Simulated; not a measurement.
# Se2TlRb, a composed functional: a self-consistent calculation at fixed positions

Program: an electronic-structure code (development build), plane waves with its own PAW datasets. The cell is a known structure type with other elements put in, then strained and with its atoms displaced. It was generated, and needn't be a real material.

## Input

Lengths are in Å, energies in eV and positions fractional. Keys for the starting density, mixing and convergence are left out.

```yaml
crystal:
  lattice:
    - [4.174392, 0.111001, -0.045131]
    - [-1.991066, 3.541153, -0.018778]
    - [-0.150114, -2.488765, 8.432137]
  atoms:
    - { symbol: Se, position: [0.241807, 0.469987, 0.702192] }
    - { symbol: Se, position: [0.766018, 0.529409, 0.300796] }
    - { symbol: Tl, position: [0.506734, 0.996512, 0.499134] }
    - { symbol: Rb, position: [0.000851, 0.993674, 0.000298] }
kpoints:
  mp_grid: { grid: [5, 5, 2], shift: [0.5, 0.0, 0.0] }
magnetization:
  spin_polarized: false
scf:
  occupations: { method: cold, width: 0.0694 }
  lower_state_search: "off"
hamiltonian:
  pseudopotentials: { kind: paw }
  xc: { exchange: rpw86, correlation: lyp }
basis:
  ecutwfc: 420
```

## Result

- Free energy: -25822.6331 eV per cell, -6455.6583 eV per atom (its zero depends on the PAW datasets)
- Energy extrapolated to zero smearing: -25822.6331 eV per cell
- Valence electrons: 54
- k-points at the start of the run: 26
- Spin: not polarised

Electrons near each atom are the smooth valence density's integral over a sphere (radii in Å: Se 1.40, Tl 1.40, Rb 1.40). The spheres may overlap, only waves up to 11 Å⁻¹ are summed, and the values aren't ionic charges.

| Atom | Electrons |
|---|---|
| Se 1 | 14.93 |
| Se 2 | 14.94 |
| Tl 3 | 11.13 |
| Rb 4 | 7.45 |

Long-wave Fourier components of the smooth valence density, as its integral over the cell times exp(-iG·r), in electrons:

| h k l | d, Å | Re | Im |
|---|---|---|---|
| 0 0 1 | 8.402 | -13.2 | 0.01 |
| 0 0 2 | 4.201 | -6.47 | 0.47 |
| 1 0 0 | 3.638 | -1.22 | 0.27 |
| 1 0 -1 | 3.571 | -10.4 | -0.05 |
| 0 1 -1 | 3.567 | -0.06 | 0.11 |
| 1 -1 0 | 3.495 | -0.33 | 0.21 |
| 0 1 0 | 3.435 | -10.6 | 0.32 |
| 1 -1 1 | 3.390 | -10.5 | 0.15 |
| 0 1 -2 | 3.150 | 32.1 | 0.70 |
| 1 0 1 | 3.146 | 32.5 | -1.01 |
| 1 -1 -1 | 3.086 | 31.7 | -1.02 |
| 1 0 -2 | 3.020 | 8.60 | 0.30 |
| 0 1 1 | 2.896 | 7.48 | -0.11 |
| 1 -1 2 | 2.881 | 7.66 | -0.31 |

This state isn't known to be the ground state.
